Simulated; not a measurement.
# Cs2F2, r2SCAN: a self-consistent calculation at fixed positions

Program: an electronic-structure code (development build), plane waves with its own PAW datasets. The cell is strained, with displaced atoms. It was generated, and needn't be a real material.

## Input

Lengths are in Å, energies in eV and positions fractional. Keys for the starting density, mixing and convergence are left out.

```yaml
crystal:
  lattice:
    - [-3.005155, -0.001228, 3.003079]
    - [3.004208, 0.001013, 3.002133]
    - [0.002241, 6.010149, -0.000215]
  atoms:
    - { symbol: Cs, position: [0.991229, 0.991017, 0.006232] }
    - { symbol: Cs, position: [0.57872, 0.544237, 0.471022] }
    - { symbol: F, position: [0.981778, 0.004806, 0.558333] }
    - { symbol: F, position: [0.501553, 0.530183, 0.969549] }
kpoints:
  mp_grid: { grid: [4, 4, 3], shift: [0.0, 0.0, 0.5] }
magnetization:
  spin_polarized: false
scf:
  occupations: { method: fermi_dirac }
  lower_state_search: "off"
hamiltonian:
  pseudopotentials: { kind: paw }
  xc: r2scan
basis:
  ecutwfc: 500
```

## Result

- Free energy: -12996.7178 eV per cell, -3249.1794 eV per atom (its zero depends on the PAW datasets)
- Energy extrapolated to zero smearing: -12996.7178 eV per cell
- Valence electrons: 32
- k-points at the start of the run: 26
- Spin: not polarised

Electrons near each atom are the smooth valence density's integral over a sphere (radii in Å: Cs 1.40, F 0.96). The spheres may overlap, only waves up to 11 Å⁻¹ are summed, and the values aren't ionic charges.

| Atom | Electrons |
|---|---|
| Cs 1 | 6.71 |
| Cs 2 | 6.71 |
| F 3 | 6.71 |
| F 4 | 6.70 |

Long-wave Fourier components of the smooth valence density, as the integral over the cell of the density times exp(-iG·r), in electrons:

| h k l | d, Å | Re | Im |
|---|---|---|---|
| 0 0 1 | 6.010 | 0.46 | 2.30 |
| 1 0 0 | 4.248 | 0.53 | 3.44 |
| 0 1 0 | 4.247 | 0.29 | 2.66 |
| 1 0 -1 | 3.470 | -4.36 | -3.62 |
| 0 1 1 | 3.469 | -3.83 | 2.00 |
| 1 0 1 | 3.468 | -4.16 | -0.72 |
| 0 1 -1 | 3.468 | -3.95 | -1.08 |
| 0 0 2 | 3.005 | 15.2 | -0.84 |
| 1 -1 0 | 3.005 | 17.1 | 1.17 |
| 1 1 0 | 3.003 | 16.3 | -2.41 |
| 1 -1 -1 | 2.688 | 0.85 | -1.57 |
| 1 -1 1 | 2.687 | -0.23 | 2.97 |
| 1 1 -1 | 2.686 | 1.07 | -1.99 |
| 1 1 1 | 2.686 | 0.57 | 2.80 |

This state isn't known to be the ground state.
